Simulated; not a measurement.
# I2Am2O2, PBE: a self-consistent calculation at fixed positions

Program: an electronic-structure code (development build), plane waves with its own PAW datasets. The cell matches entry 4031506 of the Crystallography Open Database, at 1.048 times its volume per atom.

## Input

Lengths are in Å, energies in eV and positions fractional. Keys for the starting density, mixing and convergence are left out.

```yaml
crystal:
  lattice:
    - [4.074451, 0.0, 0.0]
    - [0.0, 4.074451, 0.0]
    - [0.0, 0.0, 9.349601]
  atoms:
    - { symbol: I, position: [0.25, 0.25, 0.649] }
    - { symbol: I, position: [0.75, 0.75, 0.351] }
    - { symbol: Am, position: [0.25, 0.25, 0.206] }
    - { symbol: Am, position: [0.75, 0.75, 0.794] }
    - { symbol: O, position: [0.75, 0.25, 0.0] }
    - { symbol: O, position: [0.25, 0.75, 0.0] }
kpoints:
  mp_grid: { grid: [5, 5, 2], shift: [0.0, 0.0, 0.5] }
magnetization:
  spin_polarized: false
scf:
  occupations: { method: fermi_dirac }
  lower_state_search: "off"
hamiltonian:
  pseudopotentials: { kind: paw }
  xc: pbe
basis:
  ecutwfc: 420
```

## Result

- Free energy: -47385.6745 eV per cell, -7897.6124 eV per atom (its zero depends on the PAW datasets)
- Energy extrapolated to zero smearing: -47384.9648 eV per cell
- Valence electrons: 80
- k-points at the start of the run: 6
- Spin: not polarised

Electrons near each atom are the smooth valence density's integral over a sphere (radii in Å: I 1.40, Am 1.40, O 0.95). The spheres may overlap, only waves up to 11 Å⁻¹ are summed, and the values aren't ionic charges.

| Atom | Electrons |
|---|---|
| I 1 | 15.18 |
| I 2 | 15.18 |
| Am 3 | 14.18 |
| Am 4 | 14.18 |
| O 5 | 5.38 |
| O 6 | 5.38 |

Long-wave Fourier components of the smooth valence density, as the integral over the cell of the density times exp(-iG·r), in electrons:

| h k l | d, Å | Re | Im |
|---|---|---|---|
| 0 0 1 | 9.350 | 1.46 | 0.00 |
| 0 0 2 | 4.675 | -17.9 | 0.00 |
| 0 1 1 | 3.735 | -1.10 | 0.00 |
| 0 1 -1 | 3.735 | 1.10 | 0.00 |
| 1 0 1 | 3.735 | -1.10 | 0.00 |
| 1 0 -1 | 3.735 | 1.10 | 0.00 |
| 0 0 3 | 3.116 | 15.9 | 0.00 |
| 0 1 2 | 3.071 | -28.9 | 0.00 |
| 0 1 -2 | 3.071 | 28.9 | 0.00 |
| 1 0 2 | 3.071 | -28.9 | 0.00 |
| 1 0 -2 | 3.071 | 28.9 | 0.00 |
| 1 1 0 | 2.881 | -27.2 | 0.00 |
| 1 -1 0 | 2.881 | 27.2 | 0.00 |
| 1 1 1 | 2.753 | 15.2 | 0.00 |

This state isn't known to be the ground state.
